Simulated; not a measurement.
# Mg6Na6Sb6, PBE: a self-consistent calculation at fixed positions

Program: an electronic-structure code (development build), plane waves with its own PAW datasets. The cell is a slab in vacuum. It was generated, and needn't be a real material.

## Input

Lengths are in Å, energies in eV and positions fractional. Keys for the starting density, mixing and convergence are left out.

```yaml
crystal:
  lattice:
    - [4.935722, 0.0, 0.0]
    - [0.237471, -4.691025, 0.0]
    - [0.0, 0.0, 34.197226]
  atoms:
    - { symbol: Mg, position: [0.983138, 0.022653, 0.026656] }
    - { symbol: Mg, position: [0.046507, 0.05591, 0.23825] }
    - { symbol: Mg, position: [0.068662, 0.1384, 0.45459] }
    - { symbol: Mg, position: [0.493081, 0.485153, 0.027103] }
    - { symbol: Mg, position: [0.534477, 0.540866, 0.241262] }
    - { symbol: Mg, position: [0.590483, 0.597413, 0.453704] }
    - { symbol: Na, position: [0.028242, 0.524422, 0.163353] }
    - { symbol: Na, position: [0.062384, 0.581795, 0.376858] }
    - { symbol: Na, position: [0.099912, 0.667754, 0.596515] }
    - { symbol: Na, position: [0.512551, 0.011614, 0.100947] }
    - { symbol: Na, position: [0.542684, 0.090908, 0.313867] }
    - { symbol: Na, position: [0.585576, 0.127606, 0.527795] }
    - { symbol: Sb, position: [0.018409, 0.504268, 0.07365] }
    - { symbol: Sb, position: [0.034722, 0.56168, 0.290454] }
    - { symbol: Sb, position: [0.056066, 0.616026, 0.500595] }
    - { symbol: Sb, position: [0.531712, 0.055855, 0.189968] }
    - { symbol: Sb, position: [0.557463, 0.115933, 0.405652] }
    - { symbol: Sb, position: [0.604191, 0.13979, 0.620151] }
kpoints:
  mp_grid: { grid: [4, 4, 1], shift: [0.5, 0.0, 0.0] }
magnetization:
  spin_polarized: false
scf:
  occupations: { method: fermi_dirac }
  lower_state_search: "off"
hamiltonian:
  pseudopotentials: { kind: paw }
  xc: pbe
basis:
  ecutwfc: 420
```

## Result

- Free energy: -59372.8874 eV per cell, -3298.4937 eV per atom (its zero depends on the PAW datasets)
- Energy extrapolated to zero smearing: -59372.7701 eV per cell
- Valence electrons: 204
- k-points at the start of the run: 8
- Spin: not polarised

Electrons near each atom are the smooth valence density's integral over a sphere (radii in Å: Mg 1.40, Na 1.40, Sb 1.40). The spheres may overlap, only waves up to 11 Å⁻¹ are summed, and the values aren't ionic charges.

| Atom | Electrons |
|---|---|
| Mg 1 | 8.78 |
| Mg 2 | 8.85 |
| Mg 3 | 8.92 |
| Mg 4 | 8.76 |
| Mg 5 | 8.86 |
| Mg 6 | 8.92 |
| Na 7 | 8.21 |
| Na 8 | 8.22 |
| Na 9 | 8.17 |
| Na 10 | 8.22 |
| Na 11 | 8.21 |
| Na 12 | 8.21 |
| Sb 13 | 13.20 |
| Sb 14 | 13.18 |
| Sb 15 | 13.21 |
| Sb 16 | 13.19 |
| Sb 17 | 13.20 |
| Sb 18 | 12.90 |

Long-wave Fourier components of the smooth valence density, as its integral over the cell times exp(-iG·r), in electrons:

| h k l | d, Å | Re | Im |
|---|---|---|---|
| 0 0 1 | 34.197 | -35.5 | -82.7 |
| 0 0 2 | 17.099 | 25.9 | -26.6 |
| 0 0 3 | 11.399 | -4.93 | -4.87 |
| 0 0 4 | 8.549 | 14.4 | -10.3 |
| 0 0 5 | 6.839 | 13.5 | -44.5 |
| 0 0 6 | 5.699 | -11.4 | 1.31 |
| 1 0 0 | 4.929 | 1.90 | 4.58 |
| 0 0 7 | 4.885 | -10.6 | -26.8 |
| 1 0 1 | 4.879 | 1.91 | -7.54 |
| 1 0 -1 | 4.879 | 7.62 | -0.49 |
| 1 0 2 | 4.737 | 10.5 | 3.03 |
| 1 0 -2 | 4.737 | 5.56 | -1.02 |
| 0 1 0 | 4.691 | -4.48 | -11.3 |
| 0 1 1 | 4.647 | -6.19 | 7.27 |

This state isn't known to be the ground state.
